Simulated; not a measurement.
# Si4Ta4Rh4, a composed functional: a self-consistent calculation at fixed positions

Program: an electronic-structure code (development build), plane waves with its own PAW datasets. The cell is disordered. It was generated, and needn't be a real material.

## Input

Lengths are in Å, energies in eV and positions fractional. Keys for the starting density, mixing and convergence are left out.

```yaml
crystal:
  lattice:
    - [5.429756, 1.289908, 3.438167]
    - [-0.317411, 6.59579, 0.71118]
    - [-1.093781, 0.563217, 4.776688]
  atoms:
    - { symbol: Si, position: [0.589179, 0.24325, 0.625325] }
    - { symbol: Si, position: [0.497137, 0.030418, 0.429626] }
    - { symbol: Si, position: [0.323565, 0.15564, 0.020779] }
    - { symbol: Si, position: [0.250303, 0.28085, 0.611321] }
    - { symbol: Ta, position: [0.102722, 0.648872, 0.699312] }
    - { symbol: Ta, position: [0.975432, 0.062643, 0.427999] }
    - { symbol: Ta, position: [0.692407, 0.888278, 0.964562] }
    - { symbol: Ta, position: [0.275086, 0.780569, 0.078146] }
    - { symbol: Rh, position: [0.085161, 0.440164, 0.242531] }
    - { symbol: Rh, position: [0.504303, 0.39197, 0.155284] }
    - { symbol: Rh, position: [0.893394, 0.224769, 0.917101] }
    - { symbol: Rh, position: [0.554342, 0.602597, 0.6231] }
kpoints:
  mp_grid: { grid: [3, 3, 4], shift: [0.0, 0.5, 0.5] }
magnetization:
  spin_polarized: false
scf:
  occupations: { method: fermi_dirac }
  lower_state_search: "off"
hamiltonian:
  pseudopotentials: { kind: paw }
  xc: { exchange: r2scan, correlation: pbe }
basis:
  ecutwfc: 500
```

## Result

- Free energy: -67978.8936 eV per cell, -5664.9078 eV per atom (its zero depends on the PAW datasets)
- Energy extrapolated to zero smearing: -67978.7467 eV per cell
- Valence electrons: 136
- k-points at the start of the run: 18
- Spin: not polarised

Electrons near each atom are the smooth valence density's integral over a sphere (radii in Å: Si 1.40, Ta 1.40, Rh 1.40). The spheres may overlap, only waves up to 11 Å⁻¹ are summed, and the values aren't ionic charges.

| Atom | Electrons |
|---|---|
| Si 1 | 4.46 |
| Si 2 | 3.99 |
| Si 3 | 4.42 |
| Si 4 | 4.64 |
| Ta 5 | 11.23 |
| Ta 6 | 11.38 |
| Ta 7 | 11.25 |
| Ta 8 | 11.33 |
| Rh 9 | 16.60 |
| Rh 10 | 16.68 |
| Rh 11 | 16.45 |
| Rh 12 | 16.28 |

Long-wave Fourier components of the smooth valence density, as the integral over the cell of the density times exp(-iG·r), in electrons:

| h k l | d, Å | Re | Im |
|---|---|---|---|
| 0 1 0 | 6.398 | -17.5 | -7.64 |
| 1 0 0 | 6.083 | 2.51 | -2.38 |
| 1 1 0 | 4.769 | 19.5 | 1.06 |
| 0 0 1 | 4.561 | 13.3 | -4.32 |
| 1 0 1 | 4.365 | -15.3 | 2.33 |
| 1 1 1 | 4.156 | 8.80 | 8.67 |
| 1 -1 0 | 4.119 | 1.20 | 23.9 |
| 0 1 1 | 4.050 | -8.68 | -0.85 |
| 0 1 -1 | 3.450 | 17.0 | -11.9 |
| 1 -1 1 | 3.228 | -16.3 | 6.14 |
| 0 2 0 | 3.199 | -1.16 | 0.98 |
| 1 0 -1 | 3.199 | 11.1 | 4.54 |
| 2 0 0 | 3.041 | 23.8 | -13.1 |
| 2 1 1 | 3.030 | -17.3 | -2.95 |

This state isn't known to be the ground state.
